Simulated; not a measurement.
# Lu2S4Rb2, r2SCAN: a self-consistent calculation at fixed positions

Program: an electronic-structure code (development build), plane waves with its own PAW datasets. The cell is strained, with displaced atoms. It was generated, and needn't be a real material.

## Input

Lengths are in Å, energies in eV and positions fractional. Keys for the starting density, mixing and convergence are left out.

```yaml
crystal:
  lattice:
    - [5.906825, 3.553425, 0.087082]
    - [-1.921799, 3.471772, -0.032152]
    - [0.090145, -2.333285, 7.58613]
  atoms:
    - { symbol: Lu, position: [0.249086, 0.755045, 0.498644] }
    - { symbol: Lu, position: [0.745844, 0.242991, 0.496021] }
    - { symbol: S, position: [0.112515, 0.352043, 0.68574] }
    - { symbol: S, position: [0.614571, 0.849788, 0.68863] }
    - { symbol: S, position: [0.388978, 0.147442, 0.304017] }
    - { symbol: S, position: [0.884081, 0.654983, 0.312622] }
    - { symbol: Rb, position: [0.000399, 0.004019, 0.0026] }
    - { symbol: Rb, position: [0.501532, 0.494878, 0.999584] }
kpoints:
  mp_grid: { grid: [3, 5, 3], shift: [0.5, 0.0, 0.5] }
magnetization:
  spin_polarized: false
scf:
  occupations: { method: fermi_dirac }
  lower_state_search: "off"
hamiltonian:
  pseudopotentials: { kind: paw }
  xc: r2scan
basis:
  ecutwfc: 500
```

## Result

- Free energy: -39683.4460 eV per cell, -4960.4308 eV per atom (its zero depends on the PAW datasets)
- Energy extrapolated to zero smearing: -39683.4460 eV per cell
- Valence electrons: 92
- k-points at the start of the run: 23
- Spin: not polarised

Electrons near each atom are the smooth valence density's integral over a sphere (radii in Å: Lu 1.40, S 1.32, Rb 1.40). The spheres may overlap, only waves up to 11 Å⁻¹ are summed, and the values aren't ionic charges.

| Atom | Electrons |
|---|---|
| Lu 1 | 22.80 |
| Lu 2 | 22.83 |
| S 3 | 5.44 |
| S 4 | 5.44 |
| S 5 | 5.44 |
| S 6 | 5.46 |
| Rb 7 | 7.49 |
| Rb 8 | 7.50 |

Long-wave Fourier components of the smooth valence density, as its integral over the cell times exp(-iG·r), in electrons:

| h k l | d, Å | Re | Im |
|---|---|---|---|
| 0 0 1 | 7.582 | -38.9 | -0.98 |
| 1 0 0 | 6.836 | -0.53 | 0.23 |
| 1 0 -1 | 5.425 | -0.13 | -0.17 |
| 1 0 1 | 4.788 | 0.53 | -0.05 |
| 0 1 -1 | 3.852 | -1.03 | -0.14 |
| 0 1 0 | 3.821 | 1.57 | -0.17 |
| 0 0 2 | 3.791 | 38.2 | 0.83 |
| 1 0 -2 | 3.506 | 0.79 | 0.17 |
| 1 1 -1 | 3.452 | -25.0 | -0.20 |
| 2 0 0 | 3.418 | -25.0 | -1.29 |
| 1 1 0 | 3.336 | 33.2 | 0.87 |
| 1 -1 0 | 3.334 | -25.6 | -0.44 |
| 2 0 -1 | 3.272 | 33.1 | 0.68 |
| 1 -1 1 | 3.267 | 33.3 | 0.56 |

This state isn't known to be the ground state.
